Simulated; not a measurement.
# Cu4Sb4S8, LDA: a self-consistent calculation at fixed positions

Program: an electronic-structure code (development build), plane waves with its own PAW datasets. The cell is a slab in vacuum. It was generated, and needn't be a real material.

## Input

Lengths are in Å, energies in eV and positions fractional. Keys for the starting density, mixing and convergence are left out.

```yaml
crystal:
  lattice:
    - [3.662051, 0.0, 0.0]
    - [0.160367, 14.039877, 0.0]
    - [0.0, 0.0, 21.58006379]
  atoms:
    - { symbol: Cu, position: [0.736822, 0.179482, 0.43116658] }
    - { symbol: Cu, position: [0.264008, 0.677332, 0.43193409] }
    - { symbol: Cu, position: [0.745354, 0.317014, 0.57217945] }
    - { symbol: Cu, position: [0.21265, 0.816088, 0.5717802] }
    - { symbol: Sb, position: [0.268971, 0.065994, 0.56319963] }
    - { symbol: Sb, position: [0.773819, 0.559644, 0.57123335] }
    - { symbol: Sb, position: [0.274071, 0.443675, 0.42439114] }
    - { symbol: Sb, position: [0.760247, 0.923445, 0.43033856] }
    - { symbol: S, position: [0.268068, 0.099507, 0.39388206] }
    - { symbol: S, position: [0.701665, 0.589578, 0.46085944] }
    - { symbol: S, position: [0.230348, 0.402445, 0.52905008] }
    - { symbol: S, position: [0.700916, 0.904218, 0.60611794] }
    - { symbol: S, position: [0.788385, 0.173184, 0.52791653] }
    - { symbol: S, position: [0.267362, 0.672997, 0.59622155] }
    - { symbol: S, position: [0.678789, 0.327529, 0.39903025] }
    - { symbol: S, position: [0.223695, 0.823522, 0.46614859] }
kpoints:
  mp_grid: { grid: [5, 2, 1], shift: [0.0, 0.5, 0.0] }
magnetization:
  spin_polarized: false
scf:
  occupations: { method: methfessel_paxton, width: 0.031 }
  lower_state_search: "off"
hamiltonian:
  pseudopotentials: { kind: paw }
  xc: lda
efield:
  axis: 3
  dipole_correction: true
  amplitude: -0.016
basis:
  ecutwfc: 420
```

## Result

- Free energy: -58519.5442 eV per cell, -3657.4715 eV per atom (its zero depends on the PAW datasets)
- Energy extrapolated to zero smearing: -58519.5441 eV per cell
- Valence electrons: 184
- k-points at the start of the run: 5
- Spin: not polarised

Electrons near each atom are the smooth valence density's integral over a sphere (radii in Å: Cu 1.40, Sb 1.40, S 1.32). The spheres may overlap, only waves up to 11 Å⁻¹ are summed, and the values aren't ionic charges.

| Atom | Electrons |
|---|---|
| Cu 1 | 19.05 |
| Cu 2 | 18.75 |
| Cu 3 | 18.48 |
| Cu 4 | 18.94 |
| Sb 5 | 12.97 |
| Sb 6 | 13.10 |
| Sb 7 | 13.27 |
| Sb 8 | 13.04 |
| S 9 | 5.17 |
| S 10 | 5.54 |
| S 11 | 5.44 |
| S 12 | 5.16 |
| S 13 | 5.58 |
| S 14 | 5.49 |
| S 15 | 5.46 |
| S 16 | 5.56 |

Long-wave Fourier components of the smooth valence density, as its integral over the cell times exp(-iG·r), in electrons:

| h k l | d, Å | Re | Im |
|---|---|---|---|
| 0 0 1 | 21.580 | -164 | -0.88 |
| 0 1 0 | 14.040 | -1.45 | 0.78 |
| 0 1 1 | 11.768 | -4.60 | -0.27 |
| 0 1 -1 | 11.768 | 8.19 | -1.17 |
| 0 0 2 | 10.790 | 110 | 1.35 |
| 0 1 2 | 8.555 | 5.93 | -0.25 |
| 0 1 -2 | 8.555 | -10.7 | 1.24 |
| 0 0 3 | 7.193 | -40.6 | -1.27 |
| 0 2 0 | 7.020 | -14.4 | -0.71 |
| 0 2 1 | 6.676 | 4.52 | -0.04 |
| 0 2 -1 | 6.676 | 21.8 | 2.42 |
| 0 1 3 | 6.402 | -1.77 | 0.81 |
| 0 1 -3 | 6.402 | 6.53 | -0.86 |
| 0 2 2 | 5.884 | 5.72 | -0.43 |

This state isn't known to be the ground state.
